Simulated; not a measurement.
# Ag2Se4In2, a composed functional: a self-consistent calculation at fixed positions

Program: an electronic-structure code (development build), plane waves with its own PAW datasets. The cell matches entry 1509409 of the Crystallography Open Database, at 1.046 times its volume per atom.

## Input

Lengths are in Å, energies in eV and positions fractional. Keys for the starting density, mixing and convergence are left out.

```yaml
crystal:
  lattice:
    - [0.0, 6.195555, 0.0]
    - [6.195555, 0.0, 0.0]
    - [3.097778, 3.097778, -5.943929]
  atoms:
    - { symbol: Ag, position: [0.0, 0.0, 0.0] }
    - { symbol: Ag, position: [0.75, 0.25, 0.5] }
    - { symbol: Se, position: [0.375, 0.38345, 0.75] }
    - { symbol: Se, position: [0.61655, 0.125, 0.25] }
    - { symbol: Se, position: [0.875, 0.86655, 0.75] }
    - { symbol: Se, position: [0.13345, 0.625, 0.25] }
    - { symbol: In, position: [0.5, 0.5, 0.0] }
    - { symbol: In, position: [0.25, 0.75, 0.5] }
kpoints:
  mp_grid: { grid: [2, 2, 2], shift: [0, 0, 0] }
magnetization:
  spin_polarized: false
scf:
  occupations: { method: fermi_dirac }
hamiltonian:
  pseudopotentials: { kind: paw }
  xc: { exchange: pbe, correlation: pbe, exx: { coeff: 0.323 } }
basis:
  ecutwfc: 420
```

## Result

The hybrid ran on the mesh above. Its free energy and density were then corrected to a 4×4×3 mesh, by adding the change that a PBE run showed between the two meshes.

- Free energy: -48279.9660 eV per cell, -6034.9957 eV per atom (its zero depends on the PAW datasets)
- Valence electrons: 128
- k-points at the start of the run: 4
- Spin: not polarised

Electrons near each atom are the smooth valence density's integral over a sphere (radii in Å: Ag 1.40, Se 1.40, In 1.40). The spheres may overlap, only waves up to 11 Å⁻¹ are summed, and the values aren't ionic charges.

| Atom | Electrons |
|---|---|
| Ag 1 | 18.03 |
| Ag 2 | 18.03 |
| Se 3 | 15.10 |
| Se 4 | 15.10 |
| Se 5 | 15.10 |
| Se 6 | 15.10 |
| In 7 | 11.40 |
| In 8 | 11.40 |

Long-wave Fourier components of the smooth valence density, as its integral over the cell times exp(-iG·r), in electrons:

| h k l | d, Å | Re | Im |
|---|---|---|---|
| 0 1 0 | 5.494 | 4.96 | -4.96 |
| 0 1 1 | 5.494 | 4.96 | 4.96 |
| 1 0 0 | 5.494 | 4.96 | 4.96 |
| 1 0 1 | 5.494 | 4.96 | -4.96 |
| 1 1 0 | 3.526 | 45.0 | 47.9 |
| 1 -1 1 | 3.526 | 45.0 | 47.9 |
| 1 -1 -1 | 3.526 | 45.0 | -47.9 |
| 1 1 2 | 3.526 | 45.0 | -47.9 |
| 0 1 2 | 3.338 | 6.40 | -6.40 |
| 0 1 -1 | 3.338 | 6.40 | 6.40 |
| 1 0 2 | 3.338 | 6.40 | 6.40 |
| 1 0 -1 | 3.338 | 6.40 | -6.40 |
| 0 2 1 | 3.098 | -2.91 | 0.00 |
| 2 0 1 | 3.098 | -2.91 | 0.00 |

This state isn't known to be the ground state.
